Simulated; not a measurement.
# Cs2S4Ag6, r2SCAN: a self-consistent calculation at fixed positions

Program: an electronic-structure code (development build), plane waves with its own PAW datasets. The cell is a known structure type with other elements put in, at an estimated volume, with no exact symmetry. It was generated, and needn't be a real material.

## Input

Lengths are in Å, energies in eV and positions fractional. Keys for the starting density, mixing and convergence are left out.

```yaml
crystal:
  lattice:
    - [0.02187942, 4.33649088, 0.01407492]
    - [8.11386972, -2.12733119, -0.06011202]
    - [3.57920323, -0.00915079, -8.16470279]
  atoms:
    - { symbol: Cs, position: [0.135806, 0.272901, 0.958585] }
    - { symbol: Cs, position: [0.864036, 0.724906, 0.040417] }
    - { symbol: S, position: [0.196676, 0.382245, 0.319634] }
    - { symbol: S, position: [0.803633, 0.611761, 0.683698] }
    - { symbol: Ag, position: [0.594441, 0.192446, 0.351383] }
    - { symbol: Ag, position: [0.417142, 0.812457, 0.644161] }
    - { symbol: Ag, position: [0.674722, 0.375729, 0.572686] }
    - { symbol: Ag, position: [0.31075, 0.61755, 0.427792] }
    - { symbol: Ag, position: [0.067629, 0.115298, 0.601989] }
    - { symbol: Ag, position: [0.950098, 0.886469, 0.397151] }
    - { symbol: S, position: [0.516101, 0.039483, 0.763911] }
    - { symbol: S, position: [0.477193, 0.959272, 0.233829] }
kpoints:
  mp_grid: { grid: [4, 3, 3], shift: [0.5, 0.5, 0.5] }
magnetization:
  spin_polarized: false
scf:
  occupations: { method: cold, width: 0.0105 }
  lower_state_search: "off"
hamiltonian:
  pseudopotentials: { kind: paw }
  xc: r2scan
basis:
  ecutwfc: 500
```

## Result

- Free energy: -60624.8287 eV per cell, -5052.0691 eV per atom (its zero depends on the PAW datasets)
- Energy extrapolated to zero smearing: -60624.8287 eV per cell
- Valence electrons: 156
- k-points at the start of the run: 18
- Spin: not polarised

Electrons near each atom are the smooth valence density's integral over a sphere (radii in Å: Cs 1.40, S 1.32, Ag 1.40). The spheres may overlap, only waves up to 11 Å⁻¹ are summed, and the values aren't ionic charges.

| Atom | Electrons |
|---|---|
| Cs 1 | 6.69 |
| Cs 2 | 6.69 |
| S 3 | 5.34 |
| S 4 | 5.30 |
| Ag 5 | 18.07 |
| Ag 6 | 18.07 |
| Ag 7 | 18.08 |
| Ag 8 | 18.07 |
| Ag 9 | 18.12 |
| Ag 10 | 18.09 |
| S 11 | 5.38 |
| S 12 | 5.36 |

Long-wave Fourier components of the smooth valence density, as the integral over the cell of the density times exp(-iG·r), in electrons:

| h k l | d, Å | Re | Im |
|---|---|---|---|
| 0 0 1 | 8.141 | -71.1 | -0.23 |
| 0 1 0 | 7.420 | 14.1 | -1.01 |
| 0 1 1 | 7.114 | -5.47 | 0.74 |
| 0 1 -1 | 4.625 | -1.83 | 0.25 |
| 0 1 2 | 4.405 | -14.5 | -0.35 |
| 1 0 0 | 4.176 | -8.97 | -1.38 |
| 1 -1 0 | 4.149 | -4.46 | -1.40 |
| 0 0 2 | 4.071 | 14.1 | -0.19 |
| 0 2 1 | 4.057 | -1.42 | -0.58 |
| 1 -1 -1 | 3.891 | 6.75 | -0.25 |
| 1 0 1 | 3.890 | 9.44 | 0.24 |
| 0 2 0 | 3.710 | -16.5 | 0.64 |
| 1 0 -1 | 3.562 | 5.95 | 2.52 |
| 0 2 2 | 3.557 | 2.69 | 0.62 |

This state isn't known to be the ground state.
